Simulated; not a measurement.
# ErNi2In, r2SCAN: a self-consistent calculation at fixed positions

Program: an electronic-structure code (development build), plane waves with its own PAW datasets. The cell is a known structure type with other elements put in, then strained and with its atoms displaced. It was generated, and needn't be a real material.

## Input

Lengths are in Å, energies in eV and positions fractional. Keys for the starting density, mixing and convergence are left out.

```yaml
crystal:
  lattice:
    - [0.05675, 3.039212, 3.006157]
    - [3.252192, -0.148163, 3.21107]
    - [3.175527, 3.16746, -0.071498]
  atoms:
    - { symbol: Er, position: [0.480372, 0.482547, 0.493986], spin: 3.0 }
    - { symbol: Ni, position: [0.317917, 0.159194, 0.281257], spin: 2.0 }
    - { symbol: Ni, position: [0.57028, 0.825268, 0.851163], spin: 2.0 }
    - { symbol: In, position: [0.991803, 0.941184, 0.018389] }
kpoints:
  mp_grid: { grid: [5, 5, 5], shift: [0.0, 0.0, 0.5] }
magnetization:
  spin_polarized: true
scf:
  occupations: { method: fermi_dirac, width: 0.0289 }
hamiltonian:
  pseudopotentials: { kind: paw }
  xc: r2scan
basis:
  ecutwfc: 500
```

## Result

- Free energy: -29401.3750 eV per cell, -7350.3437 eV per atom (its zero depends on the PAW datasets)
- Energy extrapolated to zero smearing: -29401.3724 eV per cell
- Valence electrons: 71
- k-points at the start of the run: 63
- Spin: collinear
- Total spin moment of the cell: about 3.1 μB

Electrons near each atom are the smooth valence density's integral over a sphere (radii in Å: Er 1.40, Ni 1.38, In 1.40). The spheres may overlap, only waves up to 11 Å⁻¹ are summed, and the values aren't ionic charges. The spin moments are the program's own, from other spheres that don't overlap.

| Atom | Electrons | Spin moment, μB |
|---|---|---|
| Er 1 | 20.16 | 2.95 |
| Ni 2 | 17.91 | 0.02 |
| Ni 3 | 18.28 | 0.02 |
| In 4 | 12.15 | 0.00 |

Long-wave Fourier components of the smooth valence density, as its integral over the cell times exp(-iG·r), in electrons:

| h k l | d, Å | Re | Im |
|---|---|---|---|
| 0 1 0 | 3.824 | 7.13 | 2.23 |
| 0 0 1 | 3.703 | -1.42 | -4.29 |
| 1 1 1 | 3.592 | -5.99 | -1.67 |
| 1 0 0 | 3.506 | -26.5 | -8.61 |
| 0 1 1 | 3.183 | 3.20 | 11.7 |
| 1 0 1 | 3.168 | -1.11 | 3.43 |
| 1 1 0 | 3.133 | -3.31 | -3.92 |
| 0 1 -1 | 2.332 | 37.0 | 13.7 |
| 1 2 1 | 2.281 | 35.6 | 8.46 |
| 1 -1 0 | 2.249 | 22.5 | 0.25 |
| 1 1 2 | 2.242 | 36.7 | -4.98 |
| 1 0 -1 | 2.188 | 25.1 | 10.3 |
| 2 1 1 | 2.137 | 29.2 | 11.0 |
| 1 -1 1 | 1.967 | -23.8 | -0.37 |

This state isn't known to be the ground state. An open f shell has many self-consistent states, and a run often ends in a higher one.
